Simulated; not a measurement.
# Pd6Tl8, r2SCAN: a self-consistent calculation at fixed positions

Program: an electronic-structure code (development build), plane waves with its own PAW datasets. The cell is a known structure type with other elements put in, then strained and with its atoms displaced. It was generated, and needn't be a real material.

## Input

Lengths are in Å, energies in eV and positions fractional. Keys for the starting density, mixing and convergence are left out.

```yaml
crystal:
  lattice:
    - [-0.127389, 5.285669, 5.389127]
    - [5.312214, -0.116972, 5.37871]
    - [5.233227, 5.196266, -0.037986]
  atoms:
    - { symbol: Pd, position: [0.989961, 0.990032, 0.015946] }
    - { symbol: Pd, position: [0.254609, 0.241927, 0.247903] }
    - { symbol: Pd, position: [0.608613, 0.635084, 0.615295] }
    - { symbol: Pd, position: [0.11524, 0.623846, 0.640129] }
    - { symbol: Pd, position: [0.606429, 0.62972, 0.153438] }
    - { symbol: Pd, position: [0.6419, 0.130653, 0.618617] }
    - { symbol: Tl, position: [0.838732, 0.897775, 0.849086] }
    - { symbol: Tl, position: [0.825043, 0.382527, 0.368418] }
    - { symbol: Tl, position: [0.850101, 0.871096, 0.398733] }
    - { symbol: Tl, position: [0.394895, 0.831679, 0.371496] }
    - { symbol: Tl, position: [0.435559, 0.870565, 0.848268] }
    - { symbol: Tl, position: [0.397864, 0.385993, 0.380066] }
    - { symbol: Tl, position: [0.909803, 0.38317, 0.838967] }
    - { symbol: Tl, position: [0.366215, 0.413269, 0.827608] }
kpoints:
  mp_grid: { grid: [3, 3, 3], shift: [0.5, 0.5, 0.5] }
magnetization:
  spin_polarized: false
scf:
  occupations: { method: gaussian, width: 0.1989 }
  lower_state_search: "off"
hamiltonian:
  pseudopotentials: { kind: paw }
  xc: r2scan
basis:
  ecutwfc: 500
```

## Result

- Free energy: -133574.3064 eV per cell, -9541.0219 eV per atom (its zero depends on the PAW datasets)
- Energy extrapolated to zero smearing: -133574.2423 eV per cell
- Valence electrons: 212
- k-points at the start of the run: 14
- Spin: not polarised

Electrons near each atom are the smooth valence density's integral over a sphere (radii in Å: Pd 1.40, Tl 1.40). The spheres may overlap, only waves up to 11 Å⁻¹ are summed, and the values aren't ionic charges.

| Atom | Electrons |
|---|---|
| Pd 1 | 17.62 |
| Pd 2 | 17.43 |
| Pd 3 | 17.75 |
| Pd 4 | 17.83 |
| Pd 5 | 18.07 |
| Pd 6 | 18.05 |
| Tl 7 | 11.69 |
| Tl 8 | 11.72 |
| Tl 9 | 11.62 |
| Tl 10 | 11.80 |
| Tl 11 | 11.53 |
| Tl 12 | 11.59 |
| Tl 13 | 11.51 |
| Tl 14 | 11.65 |

Long-wave Fourier components of the smooth valence density, as its integral over the cell times exp(-iG·r), in electrons:

| h k l | d, Å | Re | Im |
|---|---|---|---|
| 1 0 0 | 6.261 | -16.0 | 15.0 |
| 0 1 0 | 6.245 | -9.93 | 12.7 |
| 0 0 1 | 6.120 | -16.8 | 9.81 |
| 1 1 1 | 6.063 | -20.1 | -12.6 |
| 1 1 0 | 5.403 | 2.25 | 2.39 |
| 0 1 1 | 5.333 | 4.75 | -1.43 |
| 1 0 1 | 5.296 | 6.88 | 0.40 |
| 1 -1 0 | 3.833 | 28.0 | 14.7 |
| 1 0 -1 | 3.813 | 28.9 | -9.58 |
| 0 1 -1 | 3.792 | 28.5 | -0.30 |
| 1 2 1 | 3.778 | 28.0 | 0.97 |
| 2 1 1 | 3.772 | 31.0 | -4.27 |
| 1 1 2 | 3.687 | 28.3 | 1.04 |
| 2 1 0 | 3.263 | 21.4 | 36.6 |

This state isn't known to be the ground state.
